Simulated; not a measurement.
# Eu2As2Rh2F2, PBE: a self-consistent calculation at fixed positions

Program: an electronic-structure code (development build), plane waves with its own PAW datasets. The cell is a known structure type with other elements put in, then strained and with its atoms displaced. It was generated, and needn't be a real material.

## Input

Lengths are in Å, energies in eV and positions fractional. Keys for the starting density, mixing and convergence are left out.

```yaml
crystal:
  lattice:
    - [4.341789, -0.07449, 0.121963]
    - [-0.07449, 4.269436, -0.176888]
    - [0.268756, -0.389789, 8.954955]
  atoms:
    - { symbol: Eu, position: [0.486678, 0.992423, 0.335026] }
    - { symbol: Eu, position: [0.000527, 0.544332, 0.62826] }
    - { symbol: As, position: [0.999051, 0.454964, 0.168918] }
    - { symbol: As, position: [0.529676, 0.018395, 0.797821] }
    - { symbol: Rh, position: [0.039188, 0.03359, 0.005182] }
    - { symbol: Rh, position: [0.510233, 0.471178, 0.999884] }
    - { symbol: F, position: [0.541068, 0.504861, 0.493247] }
    - { symbol: F, position: [0.967076, 0.010558, 0.495072] }
kpoints:
  mp_grid: { grid: [4, 4, 2], shift: [0.5, 0.5, 0.5] }
magnetization:
  spin_polarized: false
scf:
  occupations: { method: fermi_dirac }
  lower_state_search: "off"
hamiltonian:
  pseudopotentials: { kind: paw }
  xc: pbe
basis:
  ecutwfc: 420
```

## Result

- Free energy: -41661.8086 eV per cell, -5207.7261 eV per atom (its zero depends on the PAW datasets)
- Energy extrapolated to zero smearing: -41660.9034 eV per cell
- Valence electrons: 112
- k-points at the start of the run: 16
- Spin: not polarised

Electrons near each atom are the smooth valence density's integral over a sphere (radii in Å: Eu 1.40, As 1.40, Rh 1.40, F 0.96). The spheres may overlap, only waves up to 11 Å⁻¹ are summed, and the values aren't ionic charges.

| Atom | Electrons |
|---|---|
| Eu 1 | 14.65 |
| Eu 2 | 14.68 |
| As 3 | 14.24 |
| As 4 | 13.94 |
| Rh 5 | 16.15 |
| Rh 6 | 16.03 |
| F 7 | 6.71 |
| F 8 | 6.71 |

Long-wave Fourier components of the smooth valence density, as its integral over the cell times exp(-iG·r), in electrons:

| h k l | d, Å | Re | Im |
|---|---|---|---|
| 0 0 1 | 8.921 | 11.0 | -1.99 |
| 0 0 2 | 4.460 | 16.5 | -5.08 |
| 1 0 0 | 4.335 | -0.07 | 1.75 |
| 0 1 0 | 4.256 | 0.80 | -6.22 |
| 1 0 1 | 3.987 | -3.22 | -6.89 |
| 0 1 -1 | 3.972 | 3.30 | -11.6 |
| 1 0 -1 | 3.816 | 2.47 | -0.93 |
| 0 1 1 | 3.723 | -3.66 | -6.73 |
| 0 1 -2 | 3.216 | -8.37 | -34.8 |
| 1 0 2 | 3.199 | 6.49 | -35.2 |
| 1 -1 0 | 3.085 | -7.11 | -2.30 |
| 1 0 -2 | 3.025 | 7.59 | 32.6 |
| 1 -1 1 | 3.010 | 17.5 | 0.11 |
| 1 1 0 | 2.991 | -7.16 | -2.74 |

This state isn't known to be the ground state.
